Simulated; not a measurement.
# CoEu, BLYP: a self-consistent calculation at fixed positions

Program: an electronic-structure code (development build), plane waves with its own PAW datasets. The cell is a known structure type with other elements put in, then strained and with its atoms displaced. It was generated, and needn't be a real material.

## Input

Lengths are in Å, energies in eV and positions fractional. Keys for the starting density, mixing and convergence are left out.

```yaml
crystal:
  lattice:
    - [3.490209, 0.008759, 0.006046]
    - [0.008759, 3.487459, 0.014503]
    - [0.006046, 0.014503, 3.490066]
  atoms:
    - { symbol: Co, position: [0.504536, 0.520645, 0.487002] }
    - { symbol: Eu, position: [0.972474, 0.019919, 0.976558] }
kpoints:
  mp_grid: { grid: [5, 5, 5], shift: [0.0, 0.5, 0.0] }
magnetization:
  spin_polarized: false
scf:
  occupations: { method: fermi_dirac }
  lower_state_search: "off"
hamiltonian:
  pseudopotentials: { kind: paw }
  xc: blyp
basis:
  ecutwfc: 420
```

## Result

- Free energy: -13915.4482 eV per cell, -6957.7241 eV per atom (its zero depends on the PAW datasets)
- Energy extrapolated to zero smearing: -13915.1865 eV per cell
- Valence electrons: 34
- k-points at the start of the run: 63
- Spin: not polarised

Electrons near each atom are the smooth valence density's integral over a sphere (radii in Å: Co 1.39, Eu 1.40). The spheres may overlap, only waves up to 11 Å⁻¹ are summed, and the values aren't ionic charges.

| Atom | Electrons |
|---|---|
| Co 1 | 16.40 |
| Eu 2 | 14.80 |

Long-wave Fourier components of the smooth valence density, as its integral over the cell times exp(-iG·r), in electrons:

| h k l | d, Å | Re | Im |
|---|---|---|---|
| 1 0 0 | 3.490 | -2.86 | 2.28 |
| 0 0 1 | 3.490 | -2.77 | 0.50 |
| 0 1 0 | 3.487 | -2.67 | 0.40 |
| 0 1 1 | 2.477 | 19.1 | -0.37 |
| 1 1 0 | 2.473 | 19.0 | -1.40 |
| 1 0 1 | 2.472 | 18.7 | 3.07 |
| 1 0 -1 | 2.464 | 19.0 | -1.04 |
| 1 -1 0 | 2.461 | 18.7 | 3.42 |
| 0 1 -1 | 2.457 | 18.5 | -4.45 |
| 1 1 1 | 2.026 | -3.69 | 1.91 |
| 1 -1 -1 | 2.014 | -3.68 | 0.71 |
| 1 1 -1 | 2.010 | -3.38 | 1.69 |
| 1 -1 1 | 2.008 | -4.04 | 0.83 |
| 2 0 0 | 1.745 | 12.7 | 1.06 |

A later search on this cell and these settings reached a state 3.2 meV per atom lower, so the state above isn't the ground state.
